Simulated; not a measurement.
# COH2F, a composed functional: a self-consistent calculation at fixed positions

Program: an electronic-structure code (development build), plane waves with its own PAW datasets. The system is an isolated atom, molecule or cluster in a periodic box.

## Input

Lengths are in Å, energies in eV and positions fractional. Keys for the starting density, mixing and convergence are left out.

```yaml
crystal:
  lattice:
    - [11.260369, 0.0, 0.0]
    - [0.0, 11.036985, 0.0]
    - [0.0, 0.0, 11.877044]
  atoms:
    - { symbol: C, position: [0.493719023, 0.514341012, 0.5390513], spin: 1.0 }
    - { symbol: O, position: [0.588664978, 0.495199153, 0.464262191] }
    - { symbol: H, position: [0.511612748, 0.591088041, 0.594292444] }
    - { symbol: H, position: [0.411335022, 0.530920745, 0.496284493] }
    - { symbol: F, position: [0.558465109, 0.408911959, 0.405707556] }
kpoints:
  mp_grid: { grid: [1, 1, 1], shift: [0.0, 0.0, 0.0] }
magnetization:
  spin_polarized: true
scf:
  occupations: { method: fermi_dirac }
hamiltonian:
  pseudopotentials: { kind: paw }
  xc: { exchange: { rpw86: 0.36, pbe: 0.64 }, correlation: lyp }
basis:
  ecutwfc: 420
```

## Result

- Free energy: -1658.6796 eV per cell, -331.7359 eV per atom (its zero depends on the PAW datasets)
- Energy extrapolated to zero smearing: -1658.6792 eV per cell
- Valence electrons: 19
- k-points at the start of the run: 1
- Spin: collinear
- Total spin moment of the cell: about 1.0 μB

Electrons near each atom are the smooth valence density's integral over a sphere (radii in Å: C 1.06, O 0.95, H 0.66, F 0.96). The spheres may overlap, only waves up to 11 Å⁻¹ are summed, and the values aren't ionic charges. The spin moments are the program's own, from other spheres that don't overlap.

| Atom | Electrons | Spin moment, μB |
|---|---|---|
| C 1 | 4.45 | 0.14 |
| O 2 | 6.22 | 0.12 |
| H 3 | 0.87 | 0.00 |
| H 4 | 0.89 | 0.01 |
| F 5 | 7.07 | 0.02 |

Long-wave Fourier components of the smooth valence density, as its integral over the cell times exp(-iG·r), in electrons:

| h k l | d, Å | Re | Im |
|---|---|---|---|
| 0 0 1 | 11.877 | -16.9 | -3.71 |
| 1 0 0 | 11.260 | -17.0 | 5.02 |
| 0 1 0 | 11.037 | -17.1 | -2.92 |
| 1 0 1 | 8.172 | 17.1 | -1.22 |
| 1 0 -1 | 8.172 | 13.0 | -7.61 |
| 0 1 1 | 8.085 | 13.0 | 5.44 |
| 0 1 -1 | 8.085 | 17.7 | -0.79 |
| 1 1 0 | 7.882 | 16.7 | -1.89 |
| 1 -1 0 | 7.882 | 13.8 | -7.14 |
| 1 1 1 | 6.567 | -14.4 | -1.51 |
| 1 1 -1 | 6.567 | -15.3 | 5.33 |
| 1 -1 1 | 6.567 | -16.4 | 4.16 |
| 1 -1 -1 | 6.567 | -8.46 | 8.00 |
| 0 0 2 | 5.939 | 11.6 | 6.00 |

This state isn't known to be the ground state.
